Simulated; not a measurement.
# KAs2Li, a composed functional: a self-consistent calculation at fixed positions

Program: an electronic-structure code (development build), plane waves with its own PAW datasets. The cell is a known structure type with other elements put in, at an estimated volume, with no exact symmetry. It was generated, and needn't be a real material.

## Input

Lengths are in Å, energies in eV and positions fractional. Keys for the starting density, mixing and convergence are left out.

```yaml
crystal:
  lattice:
    - [-0.07456649, 3.41790051, 3.39530676]
    - [3.47797559, -0.06969718, 3.39043745]
    - [3.60665869, 3.54171532, -0.19838028]
  atoms:
    - { symbol: K, position: [0.448943, 0.480709, 0.525108] }
    - { symbol: As, position: [0.292807, 0.270114, 0.191976] }
    - { symbol: As, position: [0.703591, 0.765435, 0.78519] }
    - { symbol: Li, position: [0.953215, 0.980821, 0.98067] }
kpoints:
  mp_grid: { grid: [5, 5, 4], shift: [0.0, 0.0, 0.5] }
magnetization:
  spin_polarized: false
scf:
  occupations: { method: fermi_dirac }
  lower_state_search: "off"
hamiltonian:
  pseudopotentials: { kind: paw }
  xc: { exchange: rpbe, correlation: lyp }
basis:
  ecutwfc: 420
```

## Result

- Free energy: -11472.0372 eV per cell, -2868.0093 eV per atom (its zero depends on the PAW datasets)
- Energy extrapolated to zero smearing: -11471.9937 eV per cell
- Valence electrons: 42
- k-points at the start of the run: 50
- Spin: not polarised

Electrons near each atom are the smooth valence density's integral over a sphere (radii in Å: K 1.40, As 1.40, Li 1.40). The spheres may overlap, only waves up to 11 Å⁻¹ are summed, and the values aren't ionic charges.

| Atom | Electrons |
|---|---|
| K 1 | 8.04 |
| As 2 | 13.82 |
| As 3 | 13.82 |
| Li 4 | 2.59 |

Long-wave Fourier components of the smooth valence density, as its integral over the cell times exp(-iG·r), in electrons:

| h k l | d, Å | Re | Im |
|---|---|---|---|
| 0 0 1 | 4.248 | 2.72 | 1.80 |
| 1 0 0 | 4.052 | -10.5 | -1.42 |
| 0 1 0 | 4.048 | -4.47 | -0.46 |
| 1 1 1 | 3.939 | -4.10 | -0.62 |
| 0 1 1 | 3.575 | -13.7 | 1.14 |
| 1 0 1 | 3.510 | -14.5 | -0.08 |
| 1 1 0 | 3.484 | -14.0 | 5.38 |
| 1 0 -1 | 2.569 | 20.5 | 1.37 |
| 0 1 -1 | 2.543 | 22.4 | -1.93 |
| 1 1 2 | 2.521 | 22.3 | 2.28 |
| 1 -1 0 | 2.489 | 22.3 | 3.17 |
| 1 2 1 | 2.427 | 21.9 | 0.19 |
| 2 1 1 | 2.408 | 20.5 | 3.17 |
| 0 1 2 | 2.201 | -10.4 | 0.95 |

This state isn't known to be the ground state.
